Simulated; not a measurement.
# Cl8Na6Mn, a composed functional: a self-consistent calculation at fixed positions

Program: an electronic-structure code (development build), plane waves with its own PAW datasets. The cell is strained, with displaced atoms. It was generated, and needn't be a real material.

## Input

Lengths are in Å, energies in eV and positions fractional. Keys for the starting density, mixing and convergence are left out.

```yaml
crystal:
  lattice:
    - [-0.073192, 5.414413, 5.388188]
    - [5.473806, -0.151048, 5.466044]
    - [5.459863, 5.478325, -0.137104]
  atoms:
    - { symbol: Cl, position: [0.190936, 0.245251, 0.303151] }
    - { symbol: Cl, position: [0.650421, 0.810726, 0.800128] }
    - { symbol: Na, position: [0.494269, 0.03827, 0.982073] }
    - { symbol: Na, position: [0.520114, 0.05806, 0.467601] }
    - { symbol: Na, position: [0.986931, 0.517049, 0.448588] }
    - { symbol: Na, position: [0.014499, 0.492891, 0.038788] }
    - { symbol: Na, position: [0.472362, 0.446594, 0.027088] }
    - { symbol: Na, position: [0.95894, 0.983491, 0.510444] }
    - { symbol: Cl, position: [0.775253, 0.219173, 0.235952] }
    - { symbol: Cl, position: [0.240582, 0.774785, 0.229707] }
    - { symbol: Cl, position: [0.242163, 0.784965, 0.767446] }
    - { symbol: Cl, position: [0.783422, 0.292234, 0.785792] }
    - { symbol: Cl, position: [0.236154, 0.180061, 0.728847] }
    - { symbol: Cl, position: [0.759593, 0.755283, 0.271769] }
    - { symbol: Mn, position: [0.032495, 0.93137, 0.0291] }
kpoints:
  mp_grid: { grid: [3, 3, 3], shift: [0.0, 0.0, 0.0] }
magnetization:
  spin_polarized: false
scf:
  occupations: { method: fermi_dirac }
  lower_state_search: "off"
hamiltonian:
  pseudopotentials: { kind: paw }
  xc: { exchange: r2scan, correlation: pbe }
basis:
  ecutwfc: 500
```

## Result

- Free energy: -21526.9292 eV per cell, -1435.1286 eV per atom (its zero depends on the PAW datasets)
- Energy extrapolated to zero smearing: -21526.8152 eV per cell
- Valence electrons: 125
- k-points at the start of the run: 14
- Spin: not polarised

Electrons near each atom are the smooth valence density's integral over a sphere (radii in Å: Cl 1.28, Na 1.40, Mn 1.40). The spheres may overlap, only waves up to 11 Å⁻¹ are summed, and the values aren't ionic charges.

| Atom | Electrons |
|---|---|
| Cl 1 | 6.35 |
| Cl 2 | 6.33 |
| Na 3 | 8.38 |
| Na 4 | 8.60 |
| Na 5 | 8.61 |
| Na 6 | 8.27 |
| Na 7 | 8.37 |
| Na 8 | 8.29 |
| Cl 9 | 6.32 |
| Cl 10 | 6.32 |
| Cl 11 | 6.30 |
| Cl 12 | 6.30 |
| Cl 13 | 6.33 |
| Cl 14 | 6.32 |
| Mn 15 | 14.19 |

Long-wave Fourier components of the smooth valence density, as its integral over the cell times exp(-iG·r), in electrons:

| h k l | d, Å | Re | Im |
|---|---|---|---|
| 0 1 0 | 6.451 | 19.1 | -0.31 |
| 0 0 1 | 6.430 | 15.0 | -8.47 |
| 1 0 0 | 6.331 | 15.5 | -2.19 |
| 1 1 1 | 6.220 | 23.9 | 3.44 |
| 1 0 1 | 5.518 | -2.70 | -14.1 |
| 0 1 1 | 5.503 | -2.56 | 10.3 |
| 1 1 0 | 5.492 | -2.87 | 5.37 |
| 0 1 -1 | 3.971 | -3.51 | -0.61 |
| 1 -1 0 | 3.928 | -6.81 | -8.21 |
| 1 0 -1 | 3.909 | -5.05 | 3.15 |
| 1 2 1 | 3.866 | -2.18 | -15.7 |
| 1 1 2 | 3.865 | -0.54 | 3.65 |
| 2 1 1 | 3.819 | 1.69 | 3.41 |
| 1 -1 1 | 3.373 | 3.84 | -5.93 |

This state isn't known to be the ground state.
